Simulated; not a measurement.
# Si2NdNi2, PBE: a self-consistent calculation at fixed positions

Program: an electronic-structure code (development build), plane waves with its own PAW datasets. The cell is a known structure type with other elements put in, then strained and with its atoms displaced. It was generated, and needn't be a real material.

## Input

Lengths are in Å, energies in eV and positions fractional. Keys for the starting density, mixing and convergence are left out.

```yaml
crystal:
  lattice:
    - [0.02188, 4.019475, -0.012545]
    - [3.999987, 0.02188, -0.022563]
    - [2.039166, 2.036375, -5.070373]
  atoms:
    - { symbol: Si, position: [0.436413, 0.333435, 0.218573] }
    - { symbol: Si, position: [0.589458, 0.601988, 0.738784] }
    - { symbol: Nd, position: [0.056008, 0.017943, 0.954245] }
    - { symbol: Ni, position: [0.736881, 0.258407, 0.526724] }
    - { symbol: Ni, position: [0.287748, 0.764197, 0.488757] }
kpoints:
  mp_grid: { grid: [5, 5, 4], shift: [0.0, 0.0, 0.5] }
magnetization:
  spin_polarized: false
scf:
  occupations: { method: fermi_dirac }
  lower_state_search: "off"
hamiltonian:
  pseudopotentials: { kind: paw }
  xc: pbe
basis:
  ecutwfc: 420
```

## Result

- Free energy: -20283.3813 eV per cell, -4056.6763 eV per atom (its zero depends on the PAW datasets)
- Energy extrapolated to zero smearing: -20283.0779 eV per cell
- Valence electrons: 58
- k-points at the start of the run: 50
- Spin: not polarised

Electrons near each atom are the smooth valence density's integral over a sphere (radii in Å: Si 1.40, Nd 1.40, Ni 1.38). The spheres may overlap, only waves up to 11 Å⁻¹ are summed, and the values aren't ionic charges.

| Atom | Electrons |
|---|---|
| Si 1 | 3.53 |
| Si 2 | 3.99 |
| Nd 3 | 11.58 |
| Ni 4 | 17.84 |
| Ni 5 | 17.87 |

Long-wave Fourier components of the smooth valence density, as its integral over the cell times exp(-iG·r), in electrons:

| h k l | d, Å | Re | Im |
|---|---|---|---|
| 0 0 1 | 5.053 | -21.8 | 4.58 |
| 1 0 1 | 3.743 | 7.69 | -0.82 |
| 0 1 1 | 3.733 | 8.53 | 0.11 |
| 1 0 0 | 3.727 | -0.15 | -2.26 |
| 0 1 0 | 3.705 | 6.44 | -1.46 |
| 1 1 1 | 2.851 | -18.3 | 4.68 |
| 1 -1 0 | 2.820 | -18.8 | -1.74 |
| 0 1 2 | 2.591 | -0.12 | 3.64 |
| 1 0 2 | 2.590 | 8.14 | 1.02 |
| 1 0 -1 | 2.574 | 11.6 | -3.37 |
| 0 1 -1 | 2.562 | 2.14 | -1.85 |
| 0 0 2 | 2.526 | 27.0 | 0.05 |
| 1 1 2 | 2.496 | 28.5 | -5.54 |
| 1 1 0 | 2.470 | 28.3 | -5.72 |

This state isn't known to be the ground state.
